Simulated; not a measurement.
# K2Cu4Se8Li2, a composed functional: a self-consistent calculation at fixed positions

Program: an electronic-structure code (development build), plane waves with its own PAW datasets. The cell is a known structure type with other elements put in, then strained and with its atoms displaced. It was generated, and needn't be a real material.

## Input

Lengths are in Å, energies in eV and positions fractional. Keys for the starting density, mixing and convergence are left out.

```yaml
crystal:
  lattice:
    - [-7.683765, 0.068682, -0.056396]
    - [0.04166, 0.01402, 5.590566]
    - [-0.063561, 9.506646, 2.818603]
  atoms:
    - { symbol: K, position: [0.734899, 0.44426, 0.625455] }
    - { symbol: K, position: [0.255498, 0.068708, 0.383819] }
    - { symbol: Cu, position: [0.010539, 0.529991, 0.996337] }
    - { symbol: Cu, position: [0.499512, 0.498192, 0.00584] }
    - { symbol: Se, position: [0.754602, 0.054886, 0.413492] }
    - { symbol: Se, position: [0.252423, 0.461609, 0.583464] }
    - { symbol: Li, position: [0.771195, 0.389022, 0.222389] }
    - { symbol: Li, position: [0.255809, 0.590023, 0.789809] }
    - { symbol: Se, position: [0.988024, 0.867674, 0.77267] }
    - { symbol: Se, position: [0.001302, 0.587263, 0.220315] }
    - { symbol: Se, position: [0.509523, 0.809025, 0.803157] }
    - { symbol: Se, position: [0.482604, 0.643635, 0.229428] }
    - { symbol: Cu, position: [0.764715, 0.930062, 0.207992] }
    - { symbol: Cu, position: [0.246915, 0.103251, 0.783689] }
    - { symbol: Se, position: [0.757925, 0.281769, 0.996002] }
    - { symbol: Se, position: [0.250527, 0.20118, 0.011295] }
kpoints:
  mp_grid: { grid: [3, 4, 2], shift: [0.0, 0.5, 0.5] }
magnetization:
  spin_polarized: false
scf:
  occupations: { method: fermi_dirac }
  lower_state_search: "off"
hamiltonian:
  pseudopotentials: { kind: paw }
  xc:
    exchange: { pbe: { weight: 1.0, kappa: 1.285, mu: 0.2116 } }
    correlation: pbesol
basis:
  ecutwfc: 420
```

## Result

- Free energy: -73829.6741 eV per cell, -4614.3546 eV per atom (its zero depends on the PAW datasets)
- Energy extrapolated to zero smearing: -73829.4412 eV per cell
- Valence electrons: 228
- k-points at the start of the run: 12
- Spin: not polarised

Electrons near each atom are the smooth valence density's integral over a sphere (radii in Å: K 1.40, Cu 1.40, Se 1.40, Li 1.40). The spheres may overlap, only waves up to 11 Å⁻¹ are summed, and the values aren't ionic charges.

| Atom | Electrons |
|---|---|
| K 1 | 7.80 |
| K 2 | 7.79 |
| Cu 3 | 18.56 |
| Cu 4 | 18.63 |
| Se 5 | 14.93 |
| Se 6 | 14.92 |
| Li 7 | 3.60 |
| Li 8 | 3.17 |
| Se 9 | 14.89 |
| Se 10 | 14.98 |
| Se 11 | 14.99 |
| Se 12 | 14.79 |
| Cu 13 | 18.43 |
| Cu 14 | 18.51 |
| Se 15 | 15.03 |
| Se 16 | 14.93 |

Long-wave Fourier components of the smooth valence density, as its integral over the cell times exp(-iG·r), in electrons:

| h k l | d, Å | Re | Im |
|---|---|---|---|
| 0 0 1 | 9.498 | 50.8 | -1.30 |
| 1 0 0 | 7.682 | 2.18 | -1.14 |
| 1 0 1 | 6.026 | 38.4 | -0.42 |
| 1 0 -1 | 5.922 | -38.6 | 0.74 |
| 0 1 1 | 5.370 | -18.3 | 5.13 |
| 0 1 0 | 5.355 | -14.1 | 0.85 |
| 0 0 2 | 4.749 | -9.18 | 1.08 |
| 1 -1 0 | 4.433 | 16.8 | 14.6 |
| 1 -1 -1 | 4.421 | -22.8 | -27.9 |
| 1 1 1 | 4.383 | 17.7 | -16.1 |
| 1 1 0 | 4.354 | -9.67 | 8.85 |
| 0 1 2 | 4.202 | -44.4 | -15.0 |
| 0 1 -1 | 4.180 | -33.1 | -13.8 |
| 1 0 2 | 4.072 | 0.00 | -5.22 |

This state isn't known to be the ground state.
